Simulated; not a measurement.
# Rh2Ga4Y2, r2SCAN: a self-consistent calculation at fixed positions

Program: an electronic-structure code (development build), plane waves with its own PAW datasets. The cell is a known structure type with other elements put in, then strained and with its atoms displaced. It was generated, and needn't be a real material.

## Input

Lengths are in Å, energies in eV and positions fractional. Keys for the starting density, mixing and convergence are left out.

```yaml
crystal:
  lattice:
    - [4.328299, -0.088985, -0.125895]
    - [2.266123, -5.30702, 0.043735]
    - [0.190086, 0.140561, -6.811134]
  atoms:
    - { symbol: Rh, position: [0.816349, 0.364067, 0.735998] }
    - { symbol: Rh, position: [0.211288, 0.568697, 0.27317] }
    - { symbol: Ga, position: [0.401637, 0.27974, 0.971279] }
    - { symbol: Ga, position: [0.545793, 0.729281, 0.436499] }
    - { symbol: Ga, position: [0.644675, 0.714982, 0.081464] }
    - { symbol: Ga, position: [0.336396, 0.244153, 0.566442] }
    - { symbol: "Y", position: [0.051278, 0.792591, 0.723593] }
    - { symbol: "Y", position: [0.902624, 0.215505, 0.252165] }
kpoints:
  mp_grid: { grid: [5, 4, 3], shift: [0.0, 0.5, 0.0] }
magnetization:
  spin_polarized: false
scf:
  occupations: { method: cold, width: 0.167 }
  lower_state_search: "off"
hamiltonian:
  pseudopotentials: { kind: paw }
  xc: r2scan
basis:
  ecutwfc: 500
```

## Result

- Free energy: -35716.1422 eV per cell, -4464.5178 eV per atom (its zero depends on the PAW datasets)
- Energy extrapolated to zero smearing: -35716.1440 eV per cell
- Valence electrons: 108
- k-points at the start of the run: 30
- Spin: not polarised

Electrons near each atom are the smooth valence density's integral over a sphere (radii in Å: Rh 1.40, Ga 1.40, Y 1.40). The spheres may overlap, only waves up to 11 Å⁻¹ are summed, and the values aren't ionic charges.

| Atom | Electrons |
|---|---|
| Rh 1 | 16.34 |
| Rh 2 | 16.50 |
| Ga 3 | 12.13 |
| Ga 4 | 12.37 |
| Ga 5 | 12.12 |
| Ga 6 | 12.27 |
| Y 7 | 8.82 |
| Y 8 | 8.88 |

Long-wave Fourier components of the smooth valence density, as its integral over the cell times exp(-iG·r), in electrons:

| h k l | d, Å | Re | Im |
|---|---|---|---|
| 0 0 1 | 6.798 | -5.05 | -3.54 |
| 0 1 0 | 5.256 | -24.5 | -5.18 |
| 0 1 -1 | 4.247 | -18.0 | -7.38 |
| 0 1 1 | 4.075 | 16.2 | 2.85 |
| 1 1 0 | 4.056 | -4.81 | -1.80 |
| 1 0 0 | 3.939 | -9.72 | -2.69 |
| 1 1 1 | 3.543 | 0.84 | 6.40 |
| 1 0 1 | 3.515 | -9.63 | 13.3 |
| 1 1 -1 | 3.426 | -4.15 | 4.08 |
| 0 0 2 | 3.399 | -7.15 | -5.61 |
| 1 0 -1 | 3.310 | 5.92 | 1.44 |
| 0 1 -2 | 2.911 | 13.8 | 2.41 |
| 0 1 2 | 2.800 | 6.81 | -1.40 |
| 1 2 0 | 2.779 | 7.93 | -0.25 |

This state isn't known to be the ground state.
